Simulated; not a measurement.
# Se8P2Cu6, r2SCAN: a self-consistent calculation at fixed positions

Program: an electronic-structure code (development build), plane waves with its own PAW datasets. The cell is a slab in vacuum. It was generated, and needn't be a real material.

## Input

Lengths are in Å, energies in eV and positions fractional. Keys for the starting density, mixing and convergence are left out.

```yaml
crystal:
  lattice:
    - [8.801715, 0.0, 0.0]
    - [0.462502, 7.308965, 0.0]
    - [0.0, 0.0, 15.734974]
  atoms:
    - { symbol: Se, position: [0.393276, 0.479238, 0.166821] }
    - { symbol: Se, position: [0.982879, 0.991627, 0.209259] }
    - { symbol: P, position: [0.578555, 0.477782, 0.058882] }
    - { symbol: P, position: [0.155477, 0.995667, 0.114056] }
    - { symbol: Se, position: [0.982618, 0.495398, 0.234961] }
    - { symbol: Se, position: [0.359792, 0.00411, 0.174] }
    - { symbol: Cu, position: [0.813157, 0.278852, 0.229028] }
    - { symbol: Cu, position: [0.388878, 0.248352, 0.269779] }
    - { symbol: Cu, position: [0.837105, 0.751718, 0.210466] }
    - { symbol: Cu, position: [0.39624, 0.748741, 0.269452] }
    - { symbol: Se, position: [0.104014, 0.214237, 0.031061] }
    - { symbol: Se, position: [0.700125, 0.278743, 0.073966] }
    - { symbol: Se, position: [0.09972, 0.760578, 0.028104] }
    - { symbol: Se, position: [0.708129, 0.769656, 0.088915] }
    - { symbol: Cu, position: [0.155497, 0.507232, 0.119951] }
    - { symbol: Cu, position: [0.539377, 0.991873, 0.049769] }
kpoints:
  mp_grid: { grid: [2, 3, 1], shift: [0.0, 0.5, 0.0] }
magnetization:
  spin_polarized: false
scf:
  occupations: { method: fermi_dirac }
  lower_state_search: "off"
hamiltonian:
  pseudopotentials: { kind: paw }
  xc: r2scan
basis:
  ecutwfc: 500
```

## Result

- Free energy: -85122.3921 eV per cell, -5320.1495 eV per atom (its zero depends on the PAW datasets)
- Energy extrapolated to zero smearing: -85122.2459 eV per cell
- Valence electrons: 252
- k-points at the start of the run: 4
- Spin: not polarised

Electrons near each atom are the smooth valence density's integral over a sphere (radii in Å: Se 1.40, P 1.39, Cu 1.40). The spheres may overlap, only waves up to 11 Å⁻¹ are summed, and the values aren't ionic charges.

| Atom | Electrons |
|---|---|
| Se 1 | 15.26 |
| Se 2 | 15.32 |
| P 3 | 5.63 |
| P 4 | 5.55 |
| Se 5 | 15.18 |
| Se 6 | 15.44 |
| Cu 7 | 18.36 |
| Cu 8 | 18.29 |
| Cu 9 | 18.82 |
| Cu 10 | 18.15 |
| Se 11 | 15.17 |
| Se 12 | 15.68 |
| Se 13 | 15.04 |
| Se 14 | 15.18 |
| Cu 15 | 18.72 |
| Cu 16 | 18.40 |

Long-wave Fourier components of the smooth valence density, as the integral over the cell of the density times exp(-iG·r), in electrons:

| h k l | d, Å | Re | Im |
|---|---|---|---|
| 0 0 1 | 15.735 | 121 | -177 |
| 1 0 0 | 8.784 | 3.88 | -9.50 |
| 0 0 2 | 7.867 | -49.5 | -112 |
| 1 0 1 | 7.670 | 1.07 | -1.63 |
| 1 0 -1 | 7.670 | 12.5 | 0.09 |
| 0 1 0 | 7.309 | 0.33 | 0.21 |
| 0 1 1 | 6.629 | 7.99 | 10.2 |
| 0 1 -1 | 6.629 | 7.94 | -6.01 |
| 1 0 2 | 5.861 | 2.60 | -4.07 |
| 1 0 -2 | 5.861 | -6.04 | 8.38 |
| 1 1 0 | 5.801 | -17.7 | 10.9 |
| 1 -1 0 | 5.452 | -15.9 | 0.81 |
| 1 1 1 | 5.443 | -6.40 | 20.7 |
| 1 1 -1 | 5.443 | -19.5 | 0.07 |

This state isn't known to be the ground state.
